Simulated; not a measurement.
# Mn2Pd, PBE: a self-consistent calculation at fixed positions

Program: an electronic-structure code (development build), plane waves with its own PAW datasets. The cell is a known structure type with other elements put in, then strained and with its atoms displaced. It was generated, and needn't be a real material.

## Input

Lengths are in Å, energies in eV and positions fractional. Keys for the starting density, mixing and convergence are left out.

```yaml
crystal:
  lattice:
    - [0.007688, 3.153075, 0.006831]
    - [3.165057, 0.007688, -0.000105]
    - [1.586508, 1.571619, -4.05989]
  atoms:
    - { symbol: Mn, position: [0.318814, 0.352043, 0.304402] }
    - { symbol: Mn, position: [0.652454, 0.599524, 0.669037] }
    - { symbol: Pd, position: [0.058289, 0.019749, 0.950764] }
kpoints:
  mp_grid: { grid: [6, 6, 5], shift: [0.0, 0.5, 0.5] }
magnetization:
  spin_polarized: false
scf:
  occupations: { method: fermi_dirac }
  lower_state_search: "off"
hamiltonian:
  pseudopotentials: { kind: paw }
  xc: pbe
basis:
  ecutwfc: 420
```

## Result

- Free energy: -14768.7872 eV per cell, -4922.9291 eV per atom (its zero depends on the PAW datasets)
- Energy extrapolated to zero smearing: -14768.6892 eV per cell
- Valence electrons: 48
- k-points at the start of the run: 90
- Spin: not polarised

Electrons near each atom are the smooth valence density's integral over a sphere (radii in Å: Mn 1.40, Pd 1.40). The spheres may overlap, only waves up to 11 Å⁻¹ are summed, and the values aren't ionic charges.

| Atom | Electrons |
|---|---|
| Mn 1 | 14.56 |
| Mn 2 | 14.76 |
| Pd 3 | 17.63 |

Long-wave Fourier components of the smooth valence density, as its integral over the cell times exp(-iG·r), in electrons:

| h k l | d, Å | Re | Im |
|---|---|---|---|
| 0 0 1 | 4.063 | 3.40 | 3.44 |
| 0 1 1 | 2.949 | 4.39 | 0.45 |
| 0 1 0 | 2.949 | -3.15 | -3.65 |
| 1 0 0 | 2.944 | 0.47 | -5.03 |
| 1 0 1 | 2.935 | -0.40 | -2.73 |
| 1 1 1 | 2.239 | 24.0 | 3.70 |
| 1 -1 0 | 2.228 | 24.2 | -3.03 |
| 1 0 -1 | 2.059 | 21.2 | -4.69 |
| 0 1 2 | 2.058 | 21.2 | 8.41 |
| 0 1 -1 | 2.058 | 21.2 | -2.24 |
| 1 0 2 | 2.050 | 21.8 | 5.71 |
| 0 0 2 | 2.032 | -3.63 | 2.77 |
| 1 1 0 | 1.964 | 2.75 | -4.26 |
| 1 1 2 | 1.959 | -0.43 | -2.35 |

This state isn't known to be the ground state.
